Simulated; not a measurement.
# Y3VO, HSE06: a self-consistent calculation at fixed positions

Program: an electronic-structure code (development build), plane waves with its own PAW datasets. The cell is a known structure type with other elements put in, at an estimated volume. It was generated, and needn't be a real material.

## Input

Lengths are in Å, energies in eV and positions fractional. Keys for the starting density, mixing and convergence are left out.

```yaml
crystal:
  lattice:
    - [4.90633823, 0.0, 0.0]
    - [0.0, 4.90633823, 0.0]
    - [0.0, 0.0, 4.90633823]
  atoms:
    - { symbol: "Y", position: [0.5, 0.0, 0.0], spin: 0.0 }
    - { symbol: "Y", position: [0.0, 0.5, 0.0], spin: 0.0 }
    - { symbol: "Y", position: [0.0, 0.0, 0.5], spin: 0.0 }
    - { symbol: V, position: [0.5, 0.5, 0.5], spin: 2.0 }
    - { symbol: O, position: [0.0, 0.0, 0.0], spin: 0.0 }
kpoints:
  mp_grid: { grid: [2, 2, 2], shift: [0, 0, 0] }
magnetization:
  spin_polarized: true
scf:
  occupations: { method: fermi_dirac, width: 0.0432 }
hamiltonian:
  pseudopotentials: { kind: paw }
  xc: hse06
basis:
  ecutwfc: 420
```

## Result

The hybrid ran on the mesh above. Its free energy and density were then corrected to a 4×4×4 mesh, by adding the change that a PBE run showed between the two meshes.

- Free energy: -15034.4417 eV per cell, -3006.8883 eV per atom (its zero depends on the PAW datasets)
- Valence electrons: 52
- k-points at the start of the run: 4
- Spin: collinear
- Total spin moment of the cell: about 3.2 μB

Electrons near each atom are the smooth valence density's integral over a sphere (radii in Å: Y 1.40, V 1.40, O 0.95). The spheres may overlap, only waves up to 11 Å⁻¹ are summed, and the values aren't ionic charges. The spin moments are the program's own, from other spheres that don't overlap.

| Atom | Electrons | Spin moment, μB |
|---|---|---|
| Y 1 | 8.82 | 0.15 |
| Y 2 | 8.82 | 0.15 |
| Y 3 | 8.82 | 0.15 |
| V 4 | 11.72 | 3.52 |
| O 5 | 5.69 | -0.01 |

Long-wave Fourier components of the smooth valence density, as its integral over the cell times exp(-iG·r), in electrons:

| h k l | d, Å | Re | Im |
|---|---|---|---|
| 0 0 1 | 4.906 | 2.37 | 0.00 |
| 0 1 0 | 4.906 | 2.37 | 0.00 |
| 1 0 0 | 4.906 | 2.37 | 0.00 |
| 0 1 1 | 3.469 | 7.89 | 0.00 |
| 0 1 -1 | 3.469 | 7.89 | 0.00 |
| 1 0 1 | 3.469 | 7.89 | 0.00 |
| 1 0 -1 | 3.469 | 7.89 | 0.00 |
| 1 1 0 | 3.469 | 7.89 | 0.00 |
| 1 -1 0 | 3.469 | 7.89 | 0.00 |
| 1 1 1 | 2.833 | -18.1 | 0.00 |
| 1 1 -1 | 2.833 | -18.1 | 0.00 |
| 1 -1 1 | 2.833 | -18.1 | 0.00 |
| 1 -1 -1 | 2.833 | -18.1 | 0.00 |
| 0 0 2 | 2.453 | 23.0 | 0.00 |

This state isn't known to be the ground state. A hybrid can settle in a wrong state on a partly filled d or f shell, so these values are doubtful.
